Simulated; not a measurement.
# P2KPd, PBE with spin-orbit coupling: a self-consistent calculation at fixed positions

Program: an electronic-structure code (development build), plane waves with its own PAW datasets. The cell is a known structure type with other elements put in, at an estimated volume. It was generated, and needn't be a real material.

## Input

Lengths are in Å, energies in eV and positions fractional. Keys for the starting density, mixing and convergence are left out.

```yaml
crystal:
  lattice:
    - [3.84141353, 0.0, 0.0]
    - [0.0, 6.2673431, 0.0]
    - [0.0, 0.0, 3.2199297]
  atoms:
    - { symbol: P, position: [0.0, 0.247, 0.5] }
    - { symbol: P, position: [0.0, 0.753, 0.5] }
    - { symbol: K, position: [0.5, 0.5, 0.0] }
    - { symbol: Pd, position: [0.0, 0.0, 0.0], spin: 1, spin_axis: [1.0, 0.0, 0.0] }
kpoints:
  mp_grid: { grid: [5, 3, 6], shift: [0.0, 0.5, 0.0] }
magnetization:
  noncollinear: true
  spin_orbit: true
scf:
  occupations: { method: gaussian, width: 0.0128 }
hamiltonian:
  pseudopotentials: { kind: paw_fr }
  xc: pbe
basis:
  ecutwfc: 420
```

## Result

- Free energy: -10022.6745 eV per cell, -2505.6686 eV per atom (its zero depends on the PAW datasets)
- Energy extrapolated to zero smearing: -10022.6743 eV per cell
- Valence electrons: 37
- k-points at the start of the run: 24
- Spin: spinor wavefunctions
- Total spin moment of the cell: about (0.0, 0.0, 0.0) μB

Electrons near each atom are the smooth valence density's integral over a sphere (radii in Å: P 1.39, K 1.40, Pd 1.40). The spheres may overlap, only waves up to 11 Å⁻¹ are summed, and the values aren't ionic charges. The spin moments are the program's own, under a smooth weight round each atom that overlaps its neighbours', so an atom can show some of a neighbour's spin and they needn't add up to the total.

| Atom | Electrons | Spin moment (x, y, z), μB |
|---|---|---|
| P 1 | 4.71 | 0.01, 0.00, 0.00 |
| P 2 | 4.71 | 0.01, 0.00, 0.00 |
| K 3 | 8.04 | 0.00, 0.00, 0.00 |
| Pd 4 | 17.85 | 0.01, 0.00, 0.00 |

Long-wave Fourier components of the smooth valence density, as its integral over the cell times exp(-iG·r), in electrons:

| h k l | d, Å | Re | Im |
|---|---|---|---|
| 0 1 0 | 6.267 | 8.67 | 0.00 |
| 1 0 0 | 3.841 | 12.7 | 0.00 |
| 1 1 0 | 3.275 | 17.8 | 0.00 |
| 1 -1 0 | 3.275 | 17.8 | 0.00 |
| 0 0 1 | 3.220 | 13.5 | 0.00 |
| 0 2 0 | 3.134 | 13.4 | 0.00 |
| 0 1 1 | 2.864 | 6.33 | 0.00 |
| 0 1 -1 | 2.864 | 6.33 | 0.00 |
| 1 0 1 | 2.468 | 3.55 | 0.00 |
| 1 0 -1 | 2.468 | 3.55 | 0.00 |
| 1 2 0 | 2.428 | 3.62 | 0.00 |
| 1 -2 0 | 2.428 | 3.62 | 0.00 |
| 1 1 1 | 2.296 | 12.6 | 0.00 |
| 1 1 -1 | 2.296 | 12.6 | 0.00 |

This state isn't known to be the ground state.
